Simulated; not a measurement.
# Fe2Lu2Au2, PBE: a self-consistent calculation at fixed positions

Program: an electronic-structure code (development build), plane waves with its own PAW datasets. The cell is a known structure type with other elements put in, then strained and with its atoms displaced. It was generated, and needn't be a real material.

## Input

Lengths are in Å, energies in eV and positions fractional. Keys for the starting density, mixing and convergence are left out.

```yaml
crystal:
  lattice:
    - [4.184299, -0.061057, -0.024551]
    - [-2.145026, 3.692228, 0.009132]
    - [-0.039897, -0.005898, 6.875651]
  atoms:
    - { symbol: Fe, position: [0.315749, 0.646453, 0.301416] }
    - { symbol: Fe, position: [0.633324, 0.343688, 0.75799] }
    - { symbol: Lu, position: [0.977166, 0.034438, 0.993669] }
    - { symbol: Lu, position: [0.985946, 0.014056, 0.478826] }
    - { symbol: Au, position: [0.33883, 0.634757, 0.715003] }
    - { symbol: Au, position: [0.66322, 0.290537, 0.197494] }
kpoints:
  mp_grid: { grid: [5, 5, 3], shift: [0.5, 0.0, 0.0] }
magnetization:
  spin_polarized: false
scf:
  occupations: { method: fermi_dirac }
  lower_state_search: "off"
hamiltonian:
  pseudopotentials: { kind: paw }
  xc: pbe
basis:
  ecutwfc: 420
```

## Result

- Free energy: -64723.1741 eV per cell, -10787.1957 eV per atom (its zero depends on the PAW datasets)
- Energy extrapolated to zero smearing: -64722.9989 eV per cell
- Valence electrons: 120
- k-points at the start of the run: 38
- Spin: not polarised

Electrons near each atom are the smooth valence density's integral over a sphere (radii in Å: Fe 1.40, Lu 1.40, Au 1.40). The spheres may overlap, only waves up to 11 Å⁻¹ are summed, and the values aren't ionic charges.

| Atom | Electrons |
|---|---|
| Fe 1 | 15.90 |
| Fe 2 | 16.06 |
| Lu 3 | 23.06 |
| Lu 4 | 23.10 |
| Au 5 | 18.25 |
| Au 6 | 18.20 |

Long-wave Fourier components of the smooth valence density, as its integral over the cell times exp(-iG·r), in electrons:

| h k l | d, Å | Re | Im |
|---|---|---|---|
| 0 0 1 | 6.875 | -1.99 | -0.88 |
| 1 -1 0 | 3.678 | 14.0 | 12.2 |
| 0 1 0 | 3.660 | 10.5 | -9.24 |
| 1 0 0 | 3.587 | 9.98 | 2.29 |
| 0 0 2 | 3.438 | -7.83 | 1.51 |
| 1 -1 -1 | 3.256 | -2.72 | -11.9 |
| 0 1 -1 | 3.234 | 4.11 | -5.22 |
| 1 -1 1 | 3.231 | 0.54 | -0.54 |
| 0 1 1 | 3.228 | 0.97 | -18.2 |
| 1 0 -1 | 3.195 | -0.66 | 16.0 |
| 1 0 1 | 3.166 | 1.55 | 5.14 |
| 1 -1 -2 | 2.523 | 49.0 | 0.55 |
| 0 1 -2 | 2.508 | 53.9 | -6.86 |
| 0 1 2 | 2.503 | 41.6 | 3.31 |

This state isn't known to be the ground state.
